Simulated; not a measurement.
# Rh3Cr3As3, PBE: a self-consistent calculation at fixed positions

Program: an electronic-structure code (development build), plane waves with its own PAW datasets. The cell matches entry 1008980 of the Crystallography Open Database, at 1.048 times its volume per atom.

## Input

Lengths are in Å, energies in eV and positions fractional. Keys for the starting density, mixing and convergence are left out.

```yaml
crystal:
  lattice:
    - [6.484439, 0.0, 0.0]
    - [-3.242219, 5.615693, 0.0]
    - [0.0, 0.0, 3.776495]
  atoms:
    - { symbol: Rh, position: [0.261, 0.0, 0.0] }
    - { symbol: Rh, position: [0.739, 0.739, 0.0] }
    - { symbol: Rh, position: [0.0, 0.261, 0.0] }
    - { symbol: Cr, position: [0.588, 0.0, 0.5] }
    - { symbol: Cr, position: [0.412, 0.412, 0.5] }
    - { symbol: Cr, position: [0.0, 0.588, 0.5] }
    - { symbol: As, position: [0.0, 0.0, 0.5] }
    - { symbol: As, position: [0.3333, 0.6667, 0.0] }
    - { symbol: As, position: [0.6667, 0.3333, 0.0] }
kpoints:
  mp_grid: { grid: [3, 3, 5], shift: [0.0, 0.0, 0.0] }
magnetization:
  spin_polarized: false
scf:
  occupations: { method: fermi_dirac }
  lower_state_search: "off"
hamiltonian:
  pseudopotentials: { kind: paw }
  xc: pbe
basis:
  ecutwfc: 420
```

## Result

- Free energy: -43910.3876 eV per cell, -4878.9320 eV per atom (its zero depends on the PAW datasets)
- Energy extrapolated to zero smearing: -43910.1457 eV per cell
- Valence electrons: 138
- k-points at the start of the run: 12
- Spin: not polarised

Electrons near each atom are the smooth valence density's integral over a sphere (radii in Å: Rh 1.40, Cr 1.40, As 1.40). The spheres may overlap, only waves up to 11 Å⁻¹ are summed, and the values aren't ionic charges.

| Atom | Electrons |
|---|---|
| Rh 1 | 16.46 |
| Rh 2 | 16.46 |
| Rh 3 | 16.46 |
| Cr 4 | 13.13 |
| Cr 5 | 13.13 |
| Cr 6 | 13.13 |
| As 7 | 14.49 |
| As 8 | 14.48 |
| As 9 | 14.48 |

Long-wave Fourier components of the smooth valence density, as its integral over the cell times exp(-iG·r), in electrons:

| h k l | d, Å | Re | Im |
|---|---|---|---|
| 0 1 0 | 5.616 | 4.09 | 0.00 |
| 1 0 0 | 5.616 | 4.09 | 0.00 |
| 1 -1 0 | 5.616 | 4.08 | 0.00 |
| 0 0 1 | 3.776 | 17.1 | 0.00 |
| 1 1 0 | 3.242 | 6.29 | -5.23 |
| 2 -1 0 | 3.242 | 6.29 | 5.23 |
| 1 -2 0 | 3.242 | 6.29 | -5.23 |
| 0 1 1 | 3.134 | -4.33 | 0.00 |
| 0 1 -1 | 3.134 | -4.33 | 0.00 |
| 1 0 1 | 3.134 | -4.33 | 0.00 |
| 1 0 -1 | 3.134 | -4.33 | 0.00 |
| 1 -1 1 | 3.134 | -4.34 | 0.00 |
| 1 -1 -1 | 3.134 | -4.34 | 0.00 |
| 0 2 0 | 2.808 | 6.96 | 0.00 |

This state isn't known to be the ground state.
